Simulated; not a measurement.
# I, r2SCAN: a self-consistent calculation at fixed positions

Program: an electronic-structure code (development build), plane waves with its own PAW datasets. The system is an isolated atom, molecule or cluster in a periodic box.

## Input

Lengths are in Å, energies in eV and positions fractional. Keys for the starting density, mixing and convergence are left out.

```yaml
crystal:
  lattice:
    - [9.68844, 0.0, 0.0]
    - [0.0, 10.437218, 0.0]
    - [0.0, 0.0, 10.472956]
  atoms:
    - { symbol: I, position: [0.957164, 0.90704, 0.087765] }
kpoints:
  mp_grid: { grid: [1, 1, 1], shift: [0.0, 0.0, 0.0] }
magnetization:
  spin_polarized: false
scf:
  occupations: { method: methfessel_paxton, width: 0.1595 }
  lower_state_search: "off"
hamiltonian:
  pseudopotentials: { kind: paw }
  xc: r2scan
basis:
  ecutwfc: 500
```

## Result

- Free energy: -7526.3944 eV per cell, -7526.3944 eV per atom (its zero depends on the PAW datasets)
- Energy extrapolated to zero smearing: -7526.3771 eV per cell
- Valence electrons: 17
- k-points at the start of the run: 1
- Spin: not polarised

Electrons near each atom are the smooth valence density's integral over a sphere (radii in Å: I 1.40). The spheres may overlap, only waves up to 11 Å⁻¹ are summed, and the values aren't ionic charges.

| Atom | Electrons |
|---|---|
| I 1 | 14.88 |

Long-wave Fourier components of the smooth valence density, as its integral over the cell times exp(-iG·r), in electrons:

| h k l | d, Å | Re | Im |
|---|---|---|---|
| 0 0 1 | 10.473 | 13.7 | -8.45 |
| 0 1 0 | 10.437 | 13.5 | 8.89 |
| 1 0 0 | 9.688 | 15.4 | 4.25 |
| 0 1 1 | 7.393 | 15.3 | 0.50 |
| 0 1 -1 | 7.393 | 6.47 | 13.9 |
| 1 0 1 | 7.112 | 14.6 | -4.24 |
| 1 0 -1 | 7.112 | 10.4 | 11.1 |
| 1 1 0 | 7.101 | 10.0 | 11.5 |
| 1 -1 0 | 7.101 | 14.5 | -4.71 |
| 1 1 1 | 5.877 | 13.8 | 4.31 |
| 1 1 -1 | 5.877 | 2.40 | 14.3 |
| 1 -1 1 | 5.877 | 9.39 | -11.1 |
| 1 -1 -1 | 5.877 | 14.1 | 3.40 |
| 0 0 2 | 5.237 | 6.29 | -12.5 |

This state isn't known to be the ground state.
